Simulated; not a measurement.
# Hg2Lu2, r2SCAN with spin-orbit coupling: a self-consistent calculation at fixed positions

Program: an electronic-structure code (development build), plane waves with its own PAW datasets. The cell is strained, with displaced atoms. It was generated, and needn't be a real material.

## Input

Lengths are in Å, energies in eV and positions fractional. Keys for the starting density, mixing and convergence are left out.

```yaml
crystal:
  lattice:
    - [7.199775, 0.027429, -0.039076]
    - [0.013715, 3.590646, -0.004275]
    - [-0.019538, -0.004275, 3.606656]
  atoms:
    - { symbol: Hg, position: [0.984576, 0.024179, 0.032754] }
    - { symbol: Hg, position: [0.505568, 0.988991, 0.032926] }
    - { symbol: Lu, position: [0.247888, 0.478555, 0.485348] }
    - { symbol: Lu, position: [0.765245, 0.485957, 0.48137] }
kpoints:
  mp_grid: { grid: [3, 5, 5], shift: [0.0, 0.5, 0.5] }
magnetization:
  noncollinear: true
  spin_orbit: true
scf:
  occupations: { method: methfessel_paxton, width: 0.0157 }
hamiltonian:
  pseudopotentials: { kind: paw_fr }
  xc: r2scan
basis:
  ecutwfc: 500
```

## Result

- Free energy: -57045.8382 eV per cell, -14261.4595 eV per atom (its zero depends on the PAW datasets)
- Energy extrapolated to zero smearing: -57045.8382 eV per cell
- Valence electrons: 90
- k-points at the start of the run: 38
- Spin: spinor wavefunctions, with every site's spin moment under 0.01 μB

Electrons near each atom are the smooth valence density's integral over a sphere (radii in Å: Hg 1.40, Lu 1.40). The spheres may overlap, only waves up to 11 Å⁻¹ are summed, and the values aren't ionic charges.

| Atom | Electrons |
|---|---|
| Hg 1 | 18.83 |
| Hg 2 | 18.75 |
| Lu 3 | 22.74 |
| Lu 4 | 22.82 |

Long-wave Fourier components of the smooth valence density, as its integral over the cell times exp(-iG·r), in electrons:

| h k l | d, Å | Re | Im |
|---|---|---|---|
| 1 0 0 | 7.199 | 2.41 | 2.32 |
| 0 0 1 | 3.607 | -9.42 | -9.86 |
| 2 0 0 | 3.600 | -8.92 | 4.87 |
| 0 1 0 | 3.591 | -8.97 | -5.38 |
| 1 0 -1 | 3.239 | -2.79 | 2.02 |
| 1 1 0 | 3.223 | -2.78 | -1.41 |
| 1 0 1 | 3.211 | -1.19 | 1.61 |
| 1 -1 0 | 3.203 | -1.44 | 4.78 |
| 2 0 -1 | 2.562 | 50.6 | -0.08 |
| 2 1 0 | 2.552 | 51.9 | 1.32 |
| 0 1 -1 | 2.547 | 51.6 | 3.69 |
| 0 1 1 | 2.542 | 50.5 | 1.40 |
| 2 0 1 | 2.534 | 51.3 | -2.35 |
| 2 -1 0 | 2.533 | 50.4 | -3.77 |

This state isn't known to be the ground state.
